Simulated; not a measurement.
# F6FeNb, r2SCAN +U: a self-consistent calculation at fixed positions

Program: an electronic-structure code (development build), plane waves with its own PAW datasets. The cell matches entry 1000244 of the Crystallography Open Database, at 0.983 times its volume per atom.

## Input

Lengths are in Å, energies in eV and positions fractional. Keys for the starting density, mixing and convergence are left out.

```yaml
crystal:
  lattice:
    - [2.68177722, 1.5483234, 4.68844181]
    - [-2.68177722, 1.5483234, 4.68844181]
    - [0.0, -3.0966468, 4.68844181]
  atoms:
    - { symbol: F, position: [0.3557, 0.1713, 0.7379] }
    - { symbol: F, position: [0.7379, 0.3557, 0.1713] }
    - { symbol: F, position: [0.1713, 0.7379, 0.3557] }
    - { symbol: F, position: [0.6443, 0.8287, 0.2621] }
    - { symbol: F, position: [0.2621, 0.6443, 0.8287] }
    - { symbol: F, position: [0.8287, 0.2621, 0.6443] }
    - { symbol: Fe, position: [0.0, 0.0, 0.0] }
    - { symbol: Nb, position: [0.5, 0.5, 0.5] }
kpoints:
  mp_grid: { grid: [4, 4, 4], shift: [0.0, 0.0, 0.0] }
magnetization:
  spin_polarized: true
scf:
  occupations: { method: fermi_dirac }
hamiltonian:
  pseudopotentials: { kind: paw }
  xc: r2scan
  hubbard:
    projectors: all-electron-ortho-atomic
    sites:
      - { species: Fe, l: d, u_eff: 6.39 }
      - { species: Nb, l: d, u_eff: 1.34 }
basis:
  ecutwfc: 500
```

## Result

- Free energy: -13911.6541 eV per cell, -1738.9568 eV per atom (its zero depends on the PAW datasets)
- Energy extrapolated to zero smearing: -13911.6533 eV per cell
- Valence electrons: 71
- k-points at the start of the run: 36 (the crystal's symmetry wasn't imposed)
- Spin: collinear
- Total spin moment of the cell: about 3.0 μB

Electrons near each atom are the smooth valence density's integral over a sphere (radii in Å: F 0.96, Fe 1.40, Nb 1.40). The spheres may overlap, only waves up to 11 Å⁻¹ are summed, and the values aren't ionic charges. The spin moments are the program's own, from other spheres that don't overlap.

| Atom | Electrons | Spin moment, μB |
|---|---|---|
| F 1 | 6.82 | 0.00 |
| F 2 | 6.82 | -0.01 |
| F 3 | 6.82 | 0.00 |
| F 4 | 6.82 | 0.00 |
| F 5 | 6.82 | -0.01 |
| F 6 | 6.82 | 0.00 |
| Fe 7 | 15.05 | 3.56 |
| Nb 8 | 12.47 | -0.45 |

Long-wave Fourier components of the smooth valence density, as its integral over the cell times exp(-iG·r), in electrons:

| h k l | d, Å | Re | Im |
|---|---|---|---|
| 1 1 1 | 4.688 | 0.45 | 0.00 |
| 0 1 0 | 4.411 | 1.40 | 0.00 |
| 1 0 0 | 4.411 | 1.34 | 0.00 |
| 0 0 1 | 4.411 | 1.42 | 0.00 |
| 0 1 1 | 3.876 | 29.1 | 0.00 |
| 1 0 1 | 3.876 | 29.1 | 0.00 |
| 1 1 0 | 3.876 | 29.2 | 0.00 |
| 1 2 1 | 2.804 | 10.2 | 0.00 |
| 2 1 1 | 2.804 | 10.3 | 0.00 |
| 1 1 2 | 2.804 | 10.2 | 0.00 |
| 1 -1 0 | 2.682 | 3.50 | 0.00 |
| 0 1 -1 | 2.682 | 3.41 | 0.00 |
| 1 0 -1 | 2.682 | 3.54 | 0.00 |
| 1 2 2 | 2.406 | 5.82 | 0.00 |

This state isn't known to be the ground state.
